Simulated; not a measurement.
# Ru2O6Ca2, r2SCAN +U: a self-consistent calculation at fixed positions

Program: an electronic-structure code (development build), plane waves with its own PAW datasets. The cell is a known structure type with other elements put in, at an estimated volume. It was generated, and needn't be a real material.

## Input

Lengths are in Å, energies in eV and positions fractional. Keys for the starting density, mixing and convergence are left out.

```yaml
crystal:
  lattice:
    - [3.99091707, 0.0, 0.0]
    - [0.0, 3.99091707, 0.0]
    - [0.0, 0.0, 7.98183413]
  atoms:
    - { symbol: Ru, position: [0.0, 0.0, 0.0], spin: 4.0 }
    - { symbol: Ru, position: [0.0, 0.0, 0.5], spin: 4.0 }
    - { symbol: O, position: [0.5, 0.0, 0.0] }
    - { symbol: O, position: [0.5, 0.0, 0.5] }
    - { symbol: O, position: [0.0, 0.5, 0.0] }
    - { symbol: O, position: [0.0, 0.5, 0.5] }
    - { symbol: O, position: [0.0, 0.0, 0.25] }
    - { symbol: O, position: [0.0, 0.0, 0.75] }
    - { symbol: Ca, position: [0.5, 0.5, 0.25] }
    - { symbol: Ca, position: [0.5, 0.5, 0.75] }
kpoints:
  mp_grid: { grid: [5, 5, 3], shift: [0.5, 0.5, 0.5] }
magnetization:
  spin_polarized: true
scf:
  occupations: { method: gaussian, width: 0.0209 }
hamiltonian:
  pseudopotentials: { kind: paw }
  xc: r2scan
  hubbard:
    projectors: all-electron-ortho-atomic
    sites: [{ species: Ru, l: d, u_eff: 3.34 }]
basis:
  ecutwfc: 500
```

## Result

- Free energy: -18833.9612 eV per cell, -1883.3961 eV per atom (its zero depends on the PAW datasets)
- Energy extrapolated to zero smearing: -18833.9609 eV per cell
- Valence electrons: 88
- k-points at the start of the run: 38 (the crystal's symmetry wasn't imposed)
- Spin: collinear
- Total spin moment of the cell: about 4.0 μB

Electrons near each atom are the smooth valence density's integral over a sphere (radii in Å: Ru 1.40, O 0.95, Ca 1.40). The spheres may overlap, only waves up to 11 Å⁻¹ are summed, and the values aren't ionic charges. The spin moments are the program's own, from other spheres that don't overlap.

| Atom | Electrons | Spin moment, μB |
|---|---|---|
| Ru 1 | 15.55 | 1.14 |
| Ru 2 | 15.55 | 1.14 |
| O 3 | 5.72 | 0.17 |
| O 4 | 5.72 | 0.17 |
| O 5 | 5.72 | 0.17 |
| O 6 | 5.72 | 0.17 |
| O 7 | 5.72 | 0.15 |
| O 8 | 5.72 | 0.15 |
| Ca 9 | 8.24 | 0.00 |
| Ca 10 | 8.24 | 0.00 |

Long-wave Fourier components of the smooth valence density, as the integral over the cell of the density times exp(-iG·r), in electrons:

| h k l | d, Å | Re | Im |
|---|---|---|---|
| 0 1 0 | 3.991 | 19.9 | 0.00 |
| 1 0 0 | 3.991 | 19.9 | 0.00 |
| 0 0 2 | 3.991 | 19.8 | 0.00 |
| 1 1 0 | 2.822 | 19.7 | 0.00 |
| 1 -1 0 | 2.822 | 19.7 | 0.00 |
| 0 1 2 | 2.822 | 19.6 | 0.00 |
| 0 1 -2 | 2.822 | 19.6 | 0.00 |
| 1 0 2 | 2.822 | 19.6 | 0.00 |
| 1 0 -2 | 2.822 | 19.6 | 0.00 |
| 1 1 1 | 2.661 | -0.11 | 0.00 |
| 1 1 -1 | 2.661 | -0.11 | 0.00 |
| 1 -1 1 | 2.661 | 0.11 | 0.00 |
| 1 -1 -1 | 2.661 | 0.11 | 0.00 |
| 1 1 2 | 2.304 | -16.0 | 0.00 |

This state isn't known to be the ground state.
